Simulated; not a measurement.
# Se4In2Tl2, a composed functional: a self-consistent calculation at fixed positions

Program: an electronic-structure code (development build), plane waves with its own PAW datasets. The cell is strained, with displaced atoms. It was generated, and needn't be a real material.

## Input

Lengths are in Å, energies in eV and positions fractional. Keys for the starting density, mixing and convergence are left out.

```yaml
crystal:
  lattice:
    - [-3.999273, 4.085246, 3.415974]
    - [4.001792, -4.102519, 3.439228]
    - [4.001504, 4.10475, -3.436269]
  atoms:
    - { symbol: Se, position: [0.684599, 0.182565, 0.822001] }
    - { symbol: Se, position: [0.207135, 0.348418, 0.525949] }
    - { symbol: Se, position: [0.313511, 0.829864, 0.160537] }
    - { symbol: Se, position: [0.828691, 0.674624, 0.490543] }
    - { symbol: In, position: [0.241928, 0.227647, 0.015271] }
    - { symbol: In, position: [0.7533, 0.74842, 0.994918] }
    - { symbol: Tl, position: [0.771877, 0.248898, 0.486173] }
    - { symbol: Tl, position: [0.267851, 0.769041, 0.508584] }
kpoints:
  mp_grid: { grid: [4, 4, 3], shift: [0.5, 0.5, 0.5] }
magnetization:
  spin_polarized: false
scf:
  occupations: { method: fermi_dirac }
  lower_state_search: "off"
hamiltonian:
  pseudopotentials: { kind: paw }
  xc: { exchange: r2scan, correlation: pbe }
basis:
  ecutwfc: 500
```

## Result

- Free energy: -56048.7839 eV per cell, -7006.0980 eV per atom (its zero depends on the PAW datasets)
- Energy extrapolated to zero smearing: -56048.7808 eV per cell
- Valence electrons: 116
- k-points at the start of the run: 24
- Spin: not polarised

Electrons near each atom are the smooth valence density's integral over a sphere (radii in Å: Se 1.40, In 1.40, Tl 1.40). The spheres may overlap, only waves up to 11 Å⁻¹ are summed, and the values aren't ionic charges.

| Atom | Electrons |
|---|---|
| Se 1 | 15.11 |
| Se 2 | 15.01 |
| Se 3 | 15.07 |
| Se 4 | 15.01 |
| In 5 | 11.20 |
| In 6 | 11.21 |
| Tl 7 | 11.37 |
| Tl 8 | 11.40 |

Long-wave Fourier components of the smooth valence density, as the integral over the cell of the density times exp(-iG·r), in electrons:

| h k l | d, Å | Re | Im |
|---|---|---|---|
| 0 0 1 | 5.726 | -14.0 | 1.18 |
| 1 -1 0 | 5.722 | -10.8 | -1.82 |
| 0 1 -1 | 5.270 | -1.12 | 1.51 |
| 1 0 0 | 5.244 | 0.36 | -1.26 |
| 0 1 0 | 5.208 | 0.66 | 0.60 |
| 1 0 -1 | 5.205 | 4.28 | 0.29 |
| 1 -1 1 | 4.095 | 5.19 | -2.36 |
| 1 -1 -1 | 4.002 | 11.9 | -1.98 |
| 1 1 -1 | 3.428 | 15.1 | -4.11 |
| 0 1 -2 | 3.225 | -27.9 | 3.67 |
| 1 -2 1 | 3.224 | 37.6 | 0.79 |
| 1 0 1 | 3.214 | -28.3 | -0.46 |
| 2 -1 0 | 3.212 | 28.4 | -2.71 |
| 1 -2 0 | 3.187 | -34.3 | -1.86 |

This state isn't known to be the ground state.
